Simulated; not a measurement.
# CuSb4O8, a composed functional: a self-consistent calculation at fixed positions

Program: an electronic-structure code (development build), plane waves with its own PAW datasets. The cell is a crystal's, with a point defect. It was generated, and needn't be a real material.

## Input

Lengths are in Å, energies in eV and positions fractional. Keys for the starting density, mixing and convergence are left out.

```yaml
crystal:
  lattice:
    - [0.008871, -0.015507, 5.544013]
    - [3.977298, -4.043346, 2.789796]
    - [3.931064, 4.005983, -2.776849]
  atoms:
    - { symbol: Cu, position: [0.175197, 0.98859, 0.995317] }
    - { symbol: Sb, position: [0.327543, 0.836819, 0.4998] }
    - { symbol: Sb, position: [0.158857, 0.505786, 0.833534] }
    - { symbol: Sb, position: [0.672715, 0.15826, 0.505975] }
    - { symbol: Sb, position: [0.829344, 0.501467, 0.164023] }
    - { symbol: O, position: [0.854642, 0.900686, 0.300722] }
    - { symbol: O, position: [0.7551, 0.696174, 0.896557] }
    - { symbol: O, position: [0.452799, 0.106959, 0.703615] }
    - { symbol: O, position: [0.555927, 0.304691, 0.111676] }
    - { symbol: O, position: [0.260135, 0.106086, 0.30449] }
    - { symbol: O, position: [0.352265, 0.700835, 0.093231] }
    - { symbol: O, position: [0.051849, 0.897894, 0.689061] }
    - { symbol: O, position: [0.956784, 0.302481, 0.897583] }
kpoints:
  mp_grid: { grid: [4, 3, 3], shift: [0.0, 0.5, 0.5] }
magnetization:
  spin_polarized: false
scf:
  occupations: { method: fermi_dirac, width: 0.0155 }
  lower_state_search: "off"
hamiltonian:
  pseudopotentials: { kind: paw }
  xc: { exchange: r2scan, correlation: pbe }
total_charge: 1
basis:
  ecutwfc: 500
```

## Result

- Free energy: -37173.1915 eV per cell, -2859.4763 eV per atom (its zero depends on the PAW datasets)
- Energy extrapolated to zero smearing: -37173.1894 eV per cell
- Valence electrons: 126
- k-points at the start of the run: 19
- Spin: not polarised

Electrons near each atom are the smooth valence density's integral over a sphere (radii in Å: Cu 1.40, Sb 1.40, O 0.95). The spheres may overlap, only waves up to 11 Å⁻¹ are summed, and the values aren't ionic charges.

| Atom | Electrons |
|---|---|
| Cu 1 | 20.08 |
| Sb 2 | 12.97 |
| Sb 3 | 13.01 |
| Sb 4 | 13.10 |
| Sb 5 | 12.98 |
| O 6 | 5.63 |
| O 7 | 5.62 |
| O 8 | 5.59 |
| O 9 | 5.57 |
| O 10 | 5.72 |
| O 11 | 5.82 |
| O 12 | 5.81 |
| O 13 | 5.73 |

Long-wave Fourier components of the smooth valence density, as its integral over the cell times exp(-iG·r), in electrons:

| h k l | d, Å | Re | Im |
|---|---|---|---|
| 0 1 0 | 5.662 | 16.2 | 1.71 |
| 0 0 1 | 5.609 | 15.6 | 1.03 |
| 1 1 -1 | 4.575 | 7.70 | -14.8 |
| 1 0 0 | 4.551 | 8.34 | -14.2 |
| 1 1 0 | 4.546 | 8.25 | -13.6 |
| 1 0 -1 | 4.533 | 6.67 | -15.3 |
| 0 1 -1 | 4.017 | -16.1 | 1.01 |
| 0 1 1 | 3.954 | -16.5 | 1.88 |
| 1 2 -1 | 3.025 | -12.8 | -21.3 |
| 1 -1 0 | 3.007 | -15.2 | -22.1 |
| 1 1 -2 | 3.005 | 26.9 | -3.72 |
| 1 2 0 | 3.003 | 28.7 | -2.00 |
| 1 0 1 | 2.995 | 26.5 | -3.53 |
| 1 -1 -1 | 2.989 | 24.9 | -4.24 |

This state isn't known to be the ground state.
